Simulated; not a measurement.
# Yb6Bi6Au6Ni2F12Pt2, PBEsol: a self-consistent calculation at fixed positions

Program: an electronic-structure code (development build), plane waves with its own PAW datasets. The cell is a stack of two films. It was generated, and needn't be a real material.

## Input

Lengths are in Å, energies in eV and positions fractional. Keys for the starting density, mixing and convergence are left out.

```yaml
crystal:
  lattice:
    - [5.029688, -0.05359, -0.073432]
    - [2.46565, 4.511057, -0.078405]
    - [-0.474239, -0.293302, 31.98209]
  atoms:
    - { symbol: Yb, position: [0.553287, 0.646834, 0.059915] }
    - { symbol: Yb, position: [0.889921, 0.94421, 0.17214] }
    - { symbol: Yb, position: [0.219261, 0.277985, 0.288234] }
    - { symbol: Yb, position: [0.596864, 0.622475, 0.403369] }
    - { symbol: Yb, position: [0.889593, 0.955239, 0.521046] }
    - { symbol: Yb, position: [0.233011, 0.278906, 0.640699] }
    - { symbol: Bi, position: [0.883748, 0.963595, 0.089554] }
    - { symbol: Bi, position: [0.222999, 0.281721, 0.202852] }
    - { symbol: Bi, position: [0.569574, 0.592382, 0.317066] }
    - { symbol: Bi, position: [0.882789, 0.941845, 0.437799] }
    - { symbol: Bi, position: [0.228266, 0.293613, 0.554071] }
    - { symbol: Bi, position: [0.563607, 0.6275, 0.665731] }
    - { symbol: Au, position: [0.227539, 0.27237, 0.030621] }
    - { symbol: Au, position: [0.566438, 0.624445, 0.147075] }
    - { symbol: Au, position: [0.914292, 0.947586, 0.258614] }
    - { symbol: Au, position: [0.223608, 0.281437, 0.377535] }
    - { symbol: Au, position: [0.577663, 0.632977, 0.491705] }
    - { symbol: Au, position: [0.893982, 0.952286, 0.608202] }
    - { symbol: Ni, position: [0.20135, 0.863538, 0.735779] }
    - { symbol: Ni, position: [0.847373, 0.562861, 0.87528] }
    - { symbol: F, position: [0.526273, 0.922819, 0.84265] }
    - { symbol: F, position: [0.18264, 0.648159, 0.97994] }
    - { symbol: F, position: [0.941653, 0.988526, 0.788141] }
    - { symbol: F, position: [0.571292, 0.741293, 0.932843] }
    - { symbol: F, position: [0.400235, 0.082962, 0.754851] }
    - { symbol: F, position: [0.047433, 0.829956, 0.892239] }
    - { symbol: F, position: [0.505845, 0.556099, 0.770596] }
    - { symbol: F, position: [0.114524, 0.27445, 0.911983] }
    - { symbol: F, position: [0.128595, 0.448794, 0.822984] }
    - { symbol: F, position: [0.738053, 0.159305, 0.962674] }
    - { symbol: F, position: [0.958426, 0.671821, 0.719315] }
    - { symbol: F, position: [0.629262, 0.377902, 0.855558] }
    - { symbol: Pt, position: [0.52161, 0.239483, 0.801633] }
    - { symbol: Pt, position: [0.165892, 0.96659, 0.938758] }
kpoints:
  mp_grid: { grid: [4, 4, 1], shift: [0.5, 0.5, 0.0] }
magnetization:
  spin_polarized: false
scf:
  occupations: { method: fermi_dirac, width: 0.0203 }
  lower_state_search: "off"
hamiltonian:
  pseudopotentials: { kind: paw }
  xc: pbesol
basis:
  ecutwfc: 420
```

## Result

- Free energy: -279522.9492 eV per cell, -8221.2632 eV per atom (its zero depends on the PAW datasets)
- Energy extrapolated to zero smearing: -279522.9175 eV per cell
- Valence electrons: 504
- k-points at the start of the run: 8
- Spin: not polarised

Electrons near each atom are the smooth valence density's integral over a sphere (radii in Å: Yb 1.40, Bi 1.40, Au 1.40, Ni 1.38, F 0.96, Pt 1.40). The spheres may overlap, only waves up to 11 Å⁻¹ are summed, and the values aren't ionic charges.

| Atom | Electrons |
|---|---|
| Yb 1 | 22.02 |
| Yb 2 | 22.23 |
| Yb 3 | 22.18 |
| Yb 4 | 22.18 |
| Yb 5 | 22.20 |
| Yb 6 | 22.11 |
| Bi 7 | 12.98 |
| Bi 8 | 12.94 |
| Bi 9 | 12.95 |
| Bi 10 | 12.98 |
| Bi 11 | 12.93 |
| Bi 12 | 12.82 |
| Au 13 | 17.66 |
| Au 14 | 17.78 |
| Au 15 | 17.77 |
| Au 16 | 17.76 |
| Au 17 | 17.77 |
| Au 18 | 17.76 |
| Ni 19 | 17.67 |
| Ni 20 | 17.69 |
| F 21 | 6.62 |
| F 22 | 6.62 |
| F 23 | 6.70 |
| F 24 | 6.74 |
| F 25 | 6.75 |
| F 26 | 6.74 |
| F 27 | 6.73 |
| F 28 | 6.89 |
| F 29 | 6.73 |
| F 30 | 6.60 |
| F 31 | 6.61 |
| F 32 | 6.71 |
| Pt 33 | 17.58 |
| Pt 34 | 17.98 |

Long-wave Fourier components of the smooth valence density, as its integral over the cell times exp(-iG·r), in electrons:

| h k l | d, Å | Re | Im |
|---|---|---|---|
| 0 0 1 | 31.968 | 4.16 | 4.23 |
| 0 0 2 | 15.984 | -6.35 | 7.47 |
| 0 0 3 | 10.656 | -16.0 | 2.75 |
| 0 0 4 | 7.992 | -11.1 | -6.01 |
| 0 0 5 | 6.394 | -1.41 | -6.84 |
| 0 0 6 | 5.328 | -7.93 | 2.89 |
| 0 0 7 | 4.567 | -23.4 | -14.0 |
| 0 1 0 | 4.537 | 16.1 | 17.1 |
| 0 1 -1 | 4.503 | -2.99 | 2.56 |
| 0 1 1 | 4.480 | -4.23 | 12.4 |
| 1 0 0 | 4.439 | 11.9 | -6.99 |
| 1 0 -1 | 4.407 | -20.6 | -4.89 |
| 1 0 1 | 4.386 | 15.7 | -7.18 |
| 0 1 -2 | 4.386 | -12.7 | 59.1 |

This state isn't known to be the ground state.
